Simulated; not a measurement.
# Tm2Ru4Si4, PBE: a self-consistent calculation at fixed positions

Program: an electronic-structure code (development build), plane waves with its own PAW datasets. The cell is a known structure type with other elements put in, at an estimated volume. It was generated, and needn't be a real material.

## Input

Lengths are in Å, energies in eV and positions fractional. Keys for the starting density, mixing and convergence are left out.

```yaml
crystal:
  lattice:
    - [4.07797823, 4.07797823, 0.0]
    - [6.11696784, 2.03898961, -4.67936722]
    - [2.03898961, 6.11696784, -4.67936722]
  atoms:
    - { symbol: Tm, position: [0.0, 0.0, 0.0], spin: 2.0 }
    - { symbol: Tm, position: [0.5, 0.5, 0.5], spin: 2.0 }
    - { symbol: Ru, position: [0.25, 0.0, 0.5], spin: 2.0 }
    - { symbol: Ru, position: [0.75, 0.5, 0.0], spin: 2.0 }
    - { symbol: Ru, position: [0.25, 0.5, 0.0], spin: 2.0 }
    - { symbol: Ru, position: [0.75, 0.0, 0.5], spin: 2.0 }
    - { symbol: Si, position: [0.25, 0.125, 0.125], spin: 0.0 }
    - { symbol: Si, position: [0.75, 0.625, 0.625], spin: 0.0 }
    - { symbol: Si, position: [0.25, 0.375, 0.375], spin: 0.0 }
    - { symbol: Si, position: [0.75, 0.875, 0.875], spin: 0.0 }
kpoints:
  mp_grid: { grid: [5, 4, 4], shift: [0.5, 0.0, 0.0] }
magnetization:
  spin_polarized: true
scf:
  occupations: { method: fermi_dirac }
hamiltonian:
  pseudopotentials: { kind: paw }
  xc: pbe
basis:
  ecutwfc: 420
```

## Result

- Free energy: -51888.9323 eV per cell, -5188.8932 eV per atom (its zero depends on the PAW datasets)
- Energy extrapolated to zero smearing: -51888.6427 eV per cell
- Valence electrons: 126
- k-points at the start of the run: 27
- Spin: collinear
- Total spin moment of the cell: about 3.1 μB

Electrons near each atom are the smooth valence density's integral over a sphere (radii in Å: Tm 1.40, Ru 1.40, Si 1.40). The spheres may overlap, only waves up to 11 Å⁻¹ are summed, and the values aren't ionic charges. The spin moments are the program's own, from other spheres that don't overlap.

| Atom | Electrons | Spin moment, μB |
|---|---|---|
| Tm 1 | 20.88 | 1.49 |
| Tm 2 | 20.88 | 1.49 |
| Ru 3 | 15.61 | 0.02 |
| Ru 4 | 15.61 | 0.02 |
| Ru 5 | 15.61 | 0.02 |
| Ru 6 | 15.61 | 0.02 |
| Si 7 | 4.22 | 0.00 |
| Si 8 | 4.22 | 0.00 |
| Si 9 | 4.22 | 0.00 |
| Si 10 | 4.22 | 0.00 |

Long-wave Fourier components of the smooth valence density, as its integral over the cell times exp(-iG·r), in electrons:

| h k l | d, Å | Re | Im |
|---|---|---|---|
| 0 1 1 | 4.679 | -13.4 | 0.00 |
| 1 0 1 | 3.739 | 30.1 | 0.00 |
| 1 1 0 | 3.739 | 30.1 | 0.00 |
| 1 1 2 | 3.739 | 30.1 | 0.00 |
| 1 2 1 | 3.739 | 30.1 | 0.00 |
| 2 2 2 | 2.884 | -2.69 | 0.00 |
| 0 1 -1 | 2.884 | -2.69 | 0.00 |
| 1 2 3 | 2.478 | 29.3 | 0.00 |
| 1 0 -1 | 2.478 | 29.3 | 0.00 |
| 1 3 2 | 2.478 | 29.3 | 0.00 |
| 1 -1 0 | 2.478 | 29.3 | 0.00 |
| 0 0 2 | 2.455 | 58.6 | 0.00 |
| 2 1 1 | 2.455 | 58.6 | 0.00 |
| 2 3 3 | 2.455 | 58.6 | 0.00 |

This state isn't known to be the ground state. An open f shell has many self-consistent states, and a run often ends in a higher one.
